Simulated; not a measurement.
# SeLi2, r2SCAN: a self-consistent calculation at fixed positions

Program: an electronic-structure code (development build), plane waves with its own PAW datasets. The cell is strained, with displaced atoms. It was generated, and needn't be a real material.

## Input

Lengths are in Å, energies in eV and positions fractional. Keys for the starting density, mixing and convergence are left out.

```yaml
crystal:
  lattice:
    - [0.034345, 3.043233, 3.010217]
    - [3.040793, 0.027648, 3.016914]
    - [3.046516, 3.055654, 0.021925]
  atoms:
    - { symbol: Se, position: [0.957158, 0.983778, 0.023834] }
    - { symbol: Li, position: [0.266898, 0.271174, 0.201545] }
    - { symbol: Li, position: [0.750024, 0.734058, 0.770703] }
kpoints:
  mp_grid: { grid: [5, 5, 5], shift: [0.0, 0.0, 0.0] }
magnetization:
  spin_polarized: false
scf:
  occupations: { method: fermi_dirac }
  lower_state_search: "off"
hamiltonian:
  pseudopotentials: { kind: paw }
  xc: r2scan
basis:
  ecutwfc: 500
```

## Result

- Free energy: -5892.5569 eV per cell, -1964.1856 eV per atom (its zero depends on the PAW datasets)
- Energy extrapolated to zero smearing: -5892.5569 eV per cell
- Valence electrons: 22
- k-points at the start of the run: 63
- Spin: not polarised

Electrons near each atom are the smooth valence density's integral over a sphere (radii in Å: Se 1.40, Li 1.40). The spheres may overlap, only waves up to 11 Å⁻¹ are summed, and the values aren't ionic charges.

| Atom | Electrons |
|---|---|
| Se 1 | 15.18 |
| Li 2 | 2.77 |
| Li 3 | 2.74 |

Long-wave Fourier components of the smooth valence density, as its integral over the cell times exp(-iG·r), in electrons:

| h k l | d, Å | Re | Im |
|---|---|---|---|
| 1 1 1 | 3.521 | 11.6 | 2.67 |
| 0 0 1 | 3.487 | 12.7 | -1.73 |
| 0 1 0 | 3.479 | 11.5 | 1.24 |
| 1 0 0 | 3.468 | 11.3 | 3.22 |
| 1 0 1 | 3.035 | 7.33 | 1.20 |
| 0 1 1 | 3.026 | 7.35 | -0.79 |
| 1 1 0 | 3.002 | 6.60 | 4.25 |
| 1 1 2 | 2.157 | 11.3 | 0.92 |
| 1 2 1 | 2.142 | 10.9 | 2.62 |
| 2 1 1 | 2.140 | 10.4 | 3.76 |
| 0 1 -1 | 2.129 | 10.9 | 1.73 |
| 1 -1 0 | 2.129 | 11.1 | 1.25 |
| 1 0 -1 | 2.121 | 10.4 | 2.90 |
| 2 1 2 | 1.839 | 7.24 | 2.38 |

This state isn't known to be the ground state.
